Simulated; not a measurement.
# CoNaK2F6, PBE: a self-consistent calculation at fixed positions

Program: an electronic-structure code (development build), plane waves with its own PAW datasets. The cell is a known structure type with other elements put in, at an estimated volume. It was generated, and needn't be a real material.

## Input

Lengths are in Å, energies in eV and positions fractional. Keys for the starting density, mixing and convergence are left out.

```yaml
crystal:
  lattice:
    - [0.0, 4.21093761, 4.21093761]
    - [4.21093761, 0.0, 4.21093761]
    - [4.21093761, 4.21093761, 0.0]
  symmetry: { detect: false, time_reversal: true }
  atoms:
    - { symbol: Co, position: [0.0, 0.0, 0.0], spin: 4.0 }
    - { symbol: Na, position: [0.5, 0.5, 0.5] }
    - { symbol: K, position: [0.25, 0.25, 0.25] }
    - { symbol: K, position: [0.75, 0.75, 0.75] }
    - { symbol: F, position: [0.774285707, 0.225714293, 0.225714293] }
    - { symbol: F, position: [0.225714293, 0.774285707, 0.774285707] }
    - { symbol: F, position: [0.225714293, 0.774285707, 0.225714293] }
    - { symbol: F, position: [0.774285707, 0.225714293, 0.774285707] }
    - { symbol: F, position: [0.225714293, 0.225714293, 0.774285707] }
    - { symbol: F, position: [0.774285707, 0.774285707, 0.225714293] }
kpoints:
  mp_grid: { grid: [4, 4, 4], shift: [0.0, 0.0, 0.0] }
magnetization:
  spin_polarized: true
scf:
  occupations: { method: fermi_dirac, width: 0.0187 }
hamiltonian:
  pseudopotentials: { kind: paw }
  xc: pbe
basis:
  ecutwfc: 420
```

## Result

- Free energy: -14546.4876 eV per cell, -1454.6488 eV per atom (its zero depends on the PAW datasets)
- Energy extrapolated to zero smearing: -14546.4876 eV per cell
- Valence electrons: 86
- k-points at the start of the run: 36
- Spin: collinear, with every site's spin moment under 0.01 μB

Electrons near each atom are the smooth valence density's integral over a sphere (radii in Å: Co 1.39, Na 1.40, K 1.40, F 0.96). The spheres may overlap, only waves up to 11 Å⁻¹ are summed, and the values aren't ionic charges.

| Atom | Electrons |
|---|---|
| Co 1 | 17.53 |
| Na 2 | 8.41 |
| K 3 | 7.81 |
| K 4 | 7.81 |
| F 5 | 6.69 |
| F 6 | 6.69 |
| F 7 | 6.69 |
| F 8 | 6.69 |
| F 9 | 6.69 |
| F 10 | 6.69 |

Long-wave Fourier components of the smooth valence density, as its integral over the cell times exp(-iG·r), in electrons:

| h k l | d, Å | Re | Im |
|---|---|---|---|
| 0 0 1 | 4.862 | 12.9 | 0.00 |
| 0 1 0 | 4.862 | 12.9 | 0.00 |
| 1 0 0 | 4.862 | 12.9 | 0.00 |
| 1 1 1 | 4.862 | 12.8 | 0.00 |
| 0 1 1 | 4.211 | 21.8 | 0.00 |
| 1 0 1 | 4.211 | 21.8 | 0.00 |
| 1 1 0 | 4.211 | 21.8 | 0.00 |
| 0 1 -1 | 2.978 | 19.0 | 0.00 |
| 1 0 -1 | 2.978 | 19.0 | 0.00 |
| 1 1 2 | 2.978 | 19.0 | 0.00 |
| 1 2 1 | 2.978 | 19.0 | 0.00 |
| 1 -1 0 | 2.978 | 19.0 | 0.00 |
| 2 1 1 | 2.978 | 19.0 | 0.00 |
| 0 1 2 | 2.539 | 3.73 | 0.00 |

This state isn't known to be the ground state.
